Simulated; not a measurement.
# Ge2Ni2Sm, r2SCAN: a self-consistent calculation at fixed positions

Program: an electronic-structure code (development build), plane waves with its own PAW datasets. The cell is a known structure type with other elements put in, at an estimated volume. It was generated, and needn't be a real material.

## Input

Lengths are in Å, energies in eV and positions fractional. Keys for the starting density, mixing and convergence are left out.

```yaml
crystal:
  lattice:
    - [0.0, 4.07568267, 0.0]
    - [4.07568267, 0.0, 0.0]
    - [2.03784133, 2.03784133, -4.85035833]
  atoms:
    - { symbol: Ge, position: [0.369, 0.369, 0.262] }
    - { symbol: Ge, position: [0.631, 0.631, 0.738] }
    - { symbol: Ni, position: [0.25, 0.75, 0.5] }
    - { symbol: Ni, position: [0.75, 0.25, 0.5] }
    - { symbol: Sm, position: [0.0, 0.0, 0.0] }
kpoints:
  mp_grid: { grid: [5, 5, 4], shift: [0.0, 0.0, 0.0] }
magnetization:
  spin_polarized: false
scf:
  occupations: { method: fermi_dirac }
  lower_state_search: standard
hamiltonian:
  pseudopotentials: { kind: paw }
  xc: r2scan
basis:
  ecutwfc: 500
```

## Result

- Free energy: -28552.9134 eV per cell, -5710.5827 eV per atom (its zero depends on the PAW datasets)
- Energy extrapolated to zero smearing: -28552.8011 eV per cell
- Valence electrons: 80
- k-points at the start of the run: 51 (the crystal's symmetry wasn't imposed)
- Spin: not polarised

Electrons near each atom are the smooth valence density's integral over a sphere (radii in Å: Ge 1.40, Ni 1.38, Sm 1.40). The spheres may overlap, only waves up to 11 Å⁻¹ are summed, and the values aren't ionic charges.

| Atom | Electrons |
|---|---|
| Ge 1 | 13.33 |
| Ge 2 | 13.33 |
| Ni 3 | 17.85 |
| Ni 4 | 17.85 |
| Sm 5 | 13.81 |

Long-wave Fourier components of the smooth valence density, as its integral over the cell times exp(-iG·r), in electrons:

| h k l | d, Å | Re | Im |
|---|---|---|---|
| 0 0 1 | 4.850 | -21.7 | 0.00 |
| 0 1 0 | 3.757 | -4.31 | 0.00 |
| 1 0 0 | 3.757 | -4.32 | 0.00 |
| 0 1 1 | 3.757 | -4.32 | 0.00 |
| 1 0 1 | 3.757 | -4.32 | 0.00 |
| 1 1 1 | 2.882 | 0.40 | 0.00 |
| 1 -1 0 | 2.882 | 0.41 | 0.00 |
| 0 1 -1 | 2.533 | 20.8 | 0.00 |
| 1 0 -1 | 2.533 | 20.8 | 0.00 |
| 0 1 2 | 2.533 | 20.8 | 0.00 |
| 1 0 2 | 2.533 | 20.8 | 0.00 |
| 1 1 0 | 2.478 | 30.2 | 0.00 |
| 1 -1 1 | 2.478 | 30.2 | 0.00 |
| 1 -1 -1 | 2.478 | 30.2 | 0.00 |

This state isn't known to be the ground state.
